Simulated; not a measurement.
# U4, PBE: a self-consistent calculation at fixed positions

Program: an electronic-structure code (development build), plane waves with its own PAW datasets. The cell matches entry 4124712 of the Crystallography Open Database, at 1.024 times its volume per atom.

## Input

Lengths are in Å, energies in eV and positions fractional. Keys for the starting density, mixing and convergence are left out.

```yaml
crystal:
  lattice:
    - [2.88089201, 5.92306559, 0.0]
    - [1.44044601, -2.9615328, 0.0]
    - [0.0, 0.0, -4.99468856]
  atoms:
    - { symbol: U, position: [0.0525, 0.895, 0.75] }
    - { symbol: U, position: [0.5525, 0.895, 0.75] }
    - { symbol: U, position: [0.4475, 0.105, 0.25] }
    - { symbol: U, position: [0.9475, 0.105, 0.25] }
kpoints:
  mp_grid: { grid: [4, 7, 4], shift: [0.5, 0.0, 0.5] }
magnetization:
  spin_polarized: true
scf:
  occupations: { method: gaussian, width: 0.1647 }
hamiltonian:
  pseudopotentials: { kind: paw }
  xc: pbe
basis:
  ecutwfc: 420
```

## Result

- Free energy: -56362.0133 eV per cell, -14090.5033 eV per atom (its zero depends on the PAW datasets)
- Energy extrapolated to zero smearing: -56361.9428 eV per cell
- Valence electrons: 56
- k-points at the start of the run: 28
- Spin: collinear, with every site's spin moment under 0.01 μB

Electrons near each atom are the smooth valence density's integral over a sphere (radii in Å: U 1.40). The spheres may overlap, only waves up to 11 Å⁻¹ are summed, and the values aren't ionic charges.

| Atom | Electrons |
|---|---|
| U 1 | 11.47 |
| U 2 | 11.47 |
| U 3 | 11.47 |
| U 4 | 11.47 |

Long-wave Fourier components of the smooth valence density, as the integral over the cell of the density times exp(-iG·r), in electrons:

| h k l | d, Å | Re | Im |
|---|---|---|---|
| 2 -1 0 | 2.962 | 5.39 | 0.00 |
| 0 1 0 | 2.591 | 13.0 | 0.00 |
| 2 0 0 | 2.591 | 13.0 | 0.00 |
| 2 -1 1 | 2.547 | 15.1 | 0.00 |
| 2 -1 -1 | 2.547 | -15.1 | 0.00 |
| 0 0 2 | 2.497 | -14.8 | 0.00 |
| 0 1 1 | 2.300 | -7.28 | 0.00 |
| 0 1 -1 | 2.300 | 7.28 | 0.00 |
| 2 0 1 | 2.300 | 7.28 | 0.00 |
| 2 0 -1 | 2.300 | -7.28 | 0.00 |
| 2 -1 2 | 1.909 | -1.47 | 0.00 |
| 2 -1 -2 | 1.909 | -1.47 | 0.00 |
| 0 1 2 | 1.798 | -3.64 | 0.00 |
| 0 1 -2 | 1.798 | -3.64 | 0.00 |

This state isn't known to be the ground state. An open f shell has many self-consistent states, and a run often ends in a higher one.
